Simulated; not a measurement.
# Ag2Re2F8, a composed functional: a self-consistent calculation at fixed positions

Program: an electronic-structure code (development build), plane waves with its own PAW datasets. The cell is a known structure type with other elements put in, at an estimated volume. It was generated, and needn't be a real material.

## Input

Lengths are in Å, energies in eV and positions fractional. Keys for the starting density, mixing and convergence are left out.

```yaml
crystal:
  lattice:
    - [4.661627, 0.0, 0.0]
    - [0.0, 4.661627, 0.0]
    - [0.0, 0.0, 5.714927]
  atoms:
    - { symbol: Ag, position: [0.0, 0.5, 0.5] }
    - { symbol: Ag, position: [0.5, 0.0, 0.5] }
    - { symbol: Re, position: [0.0, 0.0, 0.0] }
    - { symbol: Re, position: [0.5, 0.5, 0.0] }
    - { symbol: F, position: [0.237, 0.737, 0.0] }
    - { symbol: F, position: [0.263, 0.237, 0.0] }
    - { symbol: F, position: [0.763, 0.263, 0.0] }
    - { symbol: F, position: [0.737, 0.763, 0.0] }
    - { symbol: F, position: [0.0, 0.0, 0.273] }
    - { symbol: F, position: [0.5, 0.5, 0.727] }
    - { symbol: F, position: [0.0, 0.0, 0.727] }
    - { symbol: F, position: [0.5, 0.5, 0.273] }
kpoints:
  mp_grid: { grid: [4, 4, 3], shift: [0.5, 0.5, 0.5] }
magnetization:
  spin_polarized: false
scf:
  occupations: { method: fermi_dirac }
  lower_state_search: "off"
hamiltonian:
  pseudopotentials: { kind: paw }
  xc: { exchange: { rpw86: 0.1, b88: 0.9 }, correlation: pbe }
basis:
  ecutwfc: 420
```

## Result

- Free energy: -43481.9303 eV per cell, -3623.4942 eV per atom (its zero depends on the PAW datasets)
- Energy extrapolated to zero smearing: -43481.8168 eV per cell
- Valence electrons: 124
- k-points at the start of the run: 6
- Spin: not polarised

Electrons near each atom are the smooth valence density's integral over a sphere (radii in Å: Ag 1.40, Re 1.40, F 0.96). The spheres may overlap, only waves up to 11 Å⁻¹ are summed, and the values aren't ionic charges.

| Atom | Electrons |
|---|---|
| Ag 1 | 18.01 |
| Ag 2 | 18.01 |
| Re 3 | 20.73 |
| Re 4 | 20.73 |
| F 5 | 7.41 |
| F 6 | 7.41 |
| F 7 | 7.41 |
| F 8 | 7.41 |
| F 9 | 7.21 |
| F 10 | 7.21 |
| F 11 | 7.21 |
| F 12 | 7.21 |

Long-wave Fourier components of the smooth valence density, as its integral over the cell times exp(-iG·r), in electrons:

| h k l | d, Å | Re | Im |
|---|---|---|---|
| 0 0 1 | 5.715 | 12.9 | 0.00 |
| 1 1 0 | 3.296 | 13.6 | 0.00 |
| 1 -1 0 | 3.296 | 13.6 | 0.00 |
| 0 0 2 | 2.857 | 41.1 | 0.00 |
| 1 1 1 | 2.855 | 37.1 | 0.00 |
| 1 1 -1 | 2.855 | 37.1 | 0.00 |
| 1 -1 1 | 2.855 | 37.1 | 0.00 |
| 1 -1 -1 | 2.855 | 37.1 | 0.00 |
| 0 2 0 | 2.331 | 32.8 | 0.00 |
| 2 0 0 | 2.331 | 32.8 | 0.00 |
| 1 1 2 | 2.159 | -24.4 | 0.00 |
| 1 1 -2 | 2.159 | -24.4 | 0.00 |
| 1 -1 2 | 2.159 | -24.4 | 0.00 |
| 1 -1 -2 | 2.159 | -24.4 | 0.00 |

This state isn't known to be the ground state.
